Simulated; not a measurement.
# PdRb2Br6, r2SCAN: a self-consistent calculation at fixed positions

Program: an electronic-structure code (development build), plane waves with its own PAW datasets. The cell is disordered. It was generated, and needn't be a real material.

## Input

Lengths are in Å, energies in eV and positions fractional. Keys for the starting density, mixing and convergence are left out.

```yaml
crystal:
  lattice:
    - [6.835146, -0.295634, 0.343883]
    - [-0.443807, 6.346487, -0.442277]
    - [0.484257, 1.811108, 6.336652]
  atoms:
    - { symbol: Pd, position: [0.281162, 0.425397, 0.013828] }
    - { symbol: Rb, position: [0.684093, 0.338362, 0.612645] }
    - { symbol: Rb, position: [0.46736, 0.916897, 0.164601] }
    - { symbol: Br, position: [0.842114, 0.340363, 0.096082] }
    - { symbol: Br, position: [0.953916, 0.73938, 0.186244] }
    - { symbol: Br, position: [0.188492, 0.465703, 0.482863] }
    - { symbol: Br, position: [0.071224, 0.116568, 0.817936] }
    - { symbol: Br, position: [0.503462, 0.800411, 0.683249] }
    - { symbol: Br, position: [0.047536, 0.088209, 0.366676] }
kpoints:
  mp_grid: { grid: [3, 3, 3], shift: [0.5, 0.5, 0.0] }
magnetization:
  spin_polarized: false
scf:
  occupations: { method: fermi_dirac, width: 0.0177 }
  lower_state_search: "off"
hamiltonian:
  pseudopotentials: { kind: paw }
  xc: r2scan
basis:
  ecutwfc: 500
```

## Result

- Free energy: -30302.5368 eV per cell, -3366.9485 eV per atom (its zero depends on the PAW datasets)
- Energy extrapolated to zero smearing: -30302.5328 eV per cell
- Valence electrons: 78
- k-points at the start of the run: 14
- Spin: not polarised

Electrons near each atom are the smooth valence density's integral over a sphere (radii in Å: Pd 1.40, Rb 1.40, Br 1.40). The spheres may overlap, only waves up to 11 Å⁻¹ are summed, and the values aren't ionic charges.

| Atom | Electrons |
|---|---|
| Pd 1 | 16.90 |
| Rb 2 | 7.46 |
| Rb 3 | 7.46 |
| Br 4 | 6.07 |
| Br 5 | 5.94 |
| Br 6 | 6.00 |
| Br 7 | 6.00 |
| Br 8 | 6.07 |
| Br 9 | 5.99 |

Long-wave Fourier components of the smooth valence density, as its integral over the cell times exp(-iG·r), in electrons:

| h k l | d, Å | Re | Im |
|---|---|---|---|
| 1 0 0 | 6.740 | 2.60 | -13.8 |
| 0 0 1 | 6.413 | 11.7 | -5.65 |
| 0 1 0 | 6.184 | -10.0 | -11.3 |
| 0 1 1 | 5.029 | -3.14 | -4.91 |
| 1 0 1 | 4.999 | -3.36 | -17.6 |
| 1 -1 0 | 4.917 | 2.98 | 16.3 |
| 1 0 -1 | 4.359 | 0.98 | -5.24 |
| 1 1 0 | 4.266 | -1.53 | 0.91 |
| 1 -1 -1 | 4.046 | 7.33 | 4.71 |
| 0 1 -1 | 4.036 | -11.0 | -1.64 |
| 1 1 1 | 4.015 | -2.10 | 15.3 |
| 1 -1 1 | 3.772 | 3.54 | 10.4 |
| 2 0 0 | 3.370 | -3.34 | 1.12 |
| 1 1 -1 | 3.219 | -10.5 | 3.33 |

This state isn't known to be the ground state.
